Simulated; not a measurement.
# B5W2SrSb4Ir6, PBE: a self-consistent calculation at fixed positions

Program: an electronic-structure code (development build), plane waves with its own PAW datasets. The cell is a stack of two films. It was generated, and needn't be a real material.

## Input

Lengths are in Å, energies in eV and positions fractional. Keys for the starting density, mixing and convergence are left out.

```yaml
crystal:
  lattice:
    - [3.545118, -0.006773, -0.002043]
    - [-0.772667, 7.400177, -0.004923]
    - [-0.0063, -0.007952, 10.859121]
  atoms:
    - { symbol: B, position: [0.920437, 0.154022, 0.168666] }
    - { symbol: B, position: [0.389236, 0.042141, 0.112733] }
    - { symbol: B, position: [0.700251, 0.648893, 0.011007] }
    - { symbol: B, position: [0.14811, 0.639545, 0.080253] }
    - { symbol: B, position: [0.911836, 0.114473, 0.04162] }
    - { symbol: W, position: [0.800043, 0.834655, 0.162003] }
    - { symbol: W, position: [0.612538, 0.404909, 0.131649] }
    - { symbol: Sr, position: [0.870914, 0.46724, 0.736906] }
    - { symbol: Sb, position: [0.387927, 0.191135, 0.875066] }
    - { symbol: Sb, position: [0.329836, 0.739066, 0.890356] }
    - { symbol: Sb, position: [0.318405, 0.441515, 0.468463] }
    - { symbol: Ir, position: [0.847081, 0.257254, 0.38988] }
    - { symbol: Ir, position: [0.865136, 0.639052, 0.379551] }
    - { symbol: Ir, position: [0.911879, 0.959315, 0.787161] }
    - { symbol: Sb, position: [0.874098, 0.954674, 0.493203] }
    - { symbol: Ir, position: [0.324818, 0.749342, 0.603192] }
    - { symbol: Ir, position: [0.379962, 0.172136, 0.604379] }
    - { symbol: Ir, position: [0.341741, 0.930722, 0.321174] }
kpoints:
  mp_grid: { grid: [5, 3, 2], shift: [0.0, 0.5, 0.5] }
magnetization:
  spin_polarized: false
scf:
  occupations: { method: fermi_dirac }
  lower_state_search: "off"
hamiltonian:
  pseudopotentials: { kind: paw }
  xc: pbe
basis:
  ecutwfc: 420
```

## Result

- Free energy: -122628.8806 eV per cell, -6812.7156 eV per atom (its zero depends on the PAW datasets)
- Energy extrapolated to zero smearing: -122628.7044 eV per cell
- Valence electrons: 215
- k-points at the start of the run: 15
- Spin: not polarised

Electrons near each atom are the smooth valence density's integral over a sphere (radii in Å: B 1.15, W 1.40, Sr 1.40, Sb 1.40, Ir 1.40). The spheres may overlap, only waves up to 11 Å⁻¹ are summed, and the values aren't ionic charges.

| Atom | Electrons |
|---|---|
| B 1 | 3.30 |
| B 2 | 2.82 |
| B 3 | 3.34 |
| B 4 | 2.98 |
| B 5 | 3.22 |
| W 6 | 12.75 |
| W 7 | 12.11 |
| Sr 8 | 8.28 |
| Sb 9 | 13.31 |
| Sb 10 | 13.54 |
| Sb 11 | 14.02 |
| Ir 12 | 16.37 |
| Ir 13 | 16.17 |
| Ir 14 | 16.03 |
| Sb 15 | 13.67 |
| Ir 16 | 15.98 |
| Ir 17 | 16.06 |
| Ir 18 | 16.25 |

Long-wave Fourier components of the smooth valence density, as its integral over the cell times exp(-iG·r), in electrons:

| h k l | d, Å | Re | Im |
|---|---|---|---|
| 0 0 1 | 10.859 | -34.0 | -3.25 |
| 0 1 0 | 7.399 | 20.2 | 10.1 |
| 0 1 -1 | 6.119 | -2.62 | -5.67 |
| 0 1 1 | 6.110 | 2.96 | 13.4 |
| 0 0 2 | 5.430 | 6.75 | 18.4 |
| 0 1 -2 | 4.380 | -13.0 | -8.67 |
| 0 1 2 | 4.374 | -12.9 | -3.49 |
| 0 2 0 | 3.699 | -11.5 | 9.01 |
| 0 0 3 | 3.620 | -18.5 | -11.0 |
| 1 0 0 | 3.525 | -3.24 | -2.23 |
| 0 2 -1 | 3.503 | -20.2 | 4.23 |
| 0 2 1 | 3.500 | 10.1 | -8.61 |
| 1 0 -1 | 3.354 | -31.2 | 10.8 |
| 1 0 1 | 3.352 | 14.6 | 0.06 |

This state isn't known to be the ground state.
